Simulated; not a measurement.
# Te2OsSc5, r2SCAN: a self-consistent calculation at fixed positions

Program: an electronic-structure code (development build), plane waves with its own PAW datasets. The cell is a crystal's, with a point defect. It was generated, and needn't be a real material.

## Input

Lengths are in Å, energies in eV and positions fractional. Keys for the starting density, mixing and convergence are left out.

```yaml
crystal:
  lattice:
    - [7.645484, -0.025839, -0.083401]
    - [-3.84512, 6.82466, 0.076322]
    - [-0.042252, 0.020254, 3.83947]
  atoms:
    - { symbol: Te, position: [0.344669, 0.693047, 0.968548] }
    - { symbol: Te, position: [0.689242, 0.289244, 0.912446] }
    - { symbol: Os, position: [0.042656, 0.008661, 0.473709] }
    - { symbol: Sc, position: [0.64969, 0.049955, 0.518319] }
    - { symbol: Sc, position: [0.449468, 0.44903, 0.472694] }
    - { symbol: Sc, position: [0.068192, 0.615428, 0.445114] }
    - { symbol: Sc, position: [0.769425, 0.796613, 0.982753] }
    - { symbol: Sc, position: [0.023791, 0.27935, 0.159563] }
kpoints:
  mp_grid: { grid: [3, 3, 5], shift: [0.5, 0.0, 0.5] }
magnetization:
  spin_polarized: false
scf:
  occupations: { method: fermi_dirac }
  lower_state_search: "off"
hamiltonian:
  pseudopotentials: { kind: paw }
  xc: r2scan
basis:
  ecutwfc: 500
```

## Result

- Free energy: -36090.6505 eV per cell, -4511.3313 eV per atom (its zero depends on the PAW datasets)
- Energy extrapolated to zero smearing: -36090.5165 eV per cell
- Valence electrons: 103
- k-points at the start of the run: 23
- Spin: not polarised

Electrons near each atom are the smooth valence density's integral over a sphere (radii in Å: Te 1.40, Os 1.40, Sc 1.40). The spheres may overlap, only waves up to 11 Å⁻¹ are summed, and the values aren't ionic charges.

| Atom | Electrons |
|---|---|
| Te 1 | 14.36 |
| Te 2 | 14.42 |
| Os 3 | 14.65 |
| Sc 4 | 9.83 |
| Sc 5 | 9.37 |
| Sc 6 | 9.59 |
| Sc 7 | 9.57 |
| Sc 8 | 9.80 |

Long-wave Fourier components of the smooth valence density, as its integral over the cell times exp(-iG·r), in electrons:

| h k l | d, Å | Re | Im |
|---|---|---|---|
| 0 1 0 | 6.811 | -0.17 | -1.18 |
| 1 -1 0 | 6.685 | -3.83 | 14.3 |
| 1 0 0 | 6.648 | 5.33 | 6.50 |
| 1 -2 0 | 3.915 | 16.5 | -3.53 |
| 1 1 0 | 3.893 | 24.4 | 9.99 |
| 0 0 1 | 3.839 | -0.91 | -2.32 |
| 2 -1 0 | 3.822 | 16.7 | -4.59 |
| 0 2 0 | 3.406 | -7.20 | -3.61 |
| 1 -1 -1 | 3.364 | -16.9 | 13.7 |
| 0 1 1 | 3.359 | -11.2 | 5.48 |
| 1 0 -1 | 3.345 | -2.20 | 19.8 |
| 2 -2 0 | 3.342 | 23.3 | -4.92 |
| 0 1 -1 | 3.330 | -7.69 | 3.13 |
| 2 0 0 | 3.324 | 5.05 | -10.7 |

This state isn't known to be the ground state.
